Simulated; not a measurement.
# GeMg2, r2SCAN: a self-consistent calculation at fixed positions

Program: an electronic-structure code (development build), plane waves with its own PAW datasets. The cell matches entry 9009014 of the Crystallography Open Database, at 1.004 times its volume per atom.

## Input

Lengths are in Å, energies in eV and positions fractional. Keys for the starting density, mixing and convergence are left out.

```yaml
crystal:
  lattice:
    - [0.0, 3.1933673, 3.1933673]
    - [3.1933673, 0.0, 3.1933673]
    - [3.1933673, 3.1933673, 0.0]
  atoms:
    - { symbol: Ge, position: [0.0, 0.0, 0.0] }
    - { symbol: Mg, position: [0.25, 0.25, 0.25] }
    - { symbol: Mg, position: [0.75, 0.75, 0.75] }
kpoints:
  mp_grid: { grid: [5, 5, 5], shift: [0.0, 0.0, 0.0] }
magnetization:
  spin_polarized: false
scf:
  occupations: { method: fermi_dirac }
  lower_state_search: "off"
hamiltonian:
  pseudopotentials: { kind: paw }
  xc: r2scan
basis:
  ecutwfc: 500
```

## Result

- Free energy: -8156.7240 eV per cell, -2718.9080 eV per atom (its zero depends on the PAW datasets)
- Energy extrapolated to zero smearing: -8156.7228 eV per cell
- Valence electrons: 34
- k-points at the start of the run: 10
- Spin: not polarised

Electrons near each atom are the smooth valence density's integral over a sphere (radii in Å: Ge 1.40, Mg 1.40). The spheres may overlap, only waves up to 11 Å⁻¹ are summed, and the values aren't ionic charges.

| Atom | Electrons |
|---|---|
| Ge 1 | 13.15 |
| Mg 2 | 8.91 |
| Mg 3 | 8.91 |

Long-wave Fourier components of the smooth valence density, as its integral over the cell times exp(-iG·r), in electrons:

| h k l | d, Å | Re | Im |
|---|---|---|---|
| 0 0 1 | 3.687 | 10.9 | 0.00 |
| 0 1 0 | 3.687 | 10.9 | 0.00 |
| 1 0 0 | 3.687 | 10.9 | 0.00 |
| 1 1 1 | 3.687 | 10.9 | 0.00 |
| 0 1 1 | 3.193 | -4.39 | 0.00 |
| 1 0 1 | 3.193 | -4.39 | 0.00 |
| 1 1 0 | 3.193 | -4.39 | 0.00 |
| 0 1 -1 | 2.258 | 20.3 | 0.00 |
| 1 0 -1 | 2.258 | 20.3 | 0.00 |
| 1 1 2 | 2.258 | 20.3 | 0.00 |
| 1 2 1 | 2.258 | 20.3 | 0.00 |
| 1 -1 0 | 2.258 | 20.3 | 0.00 |
| 2 1 1 | 2.258 | 20.3 | 0.00 |
| 0 1 2 | 1.926 | 6.93 | 0.00 |

This state isn't known to be the ground state.
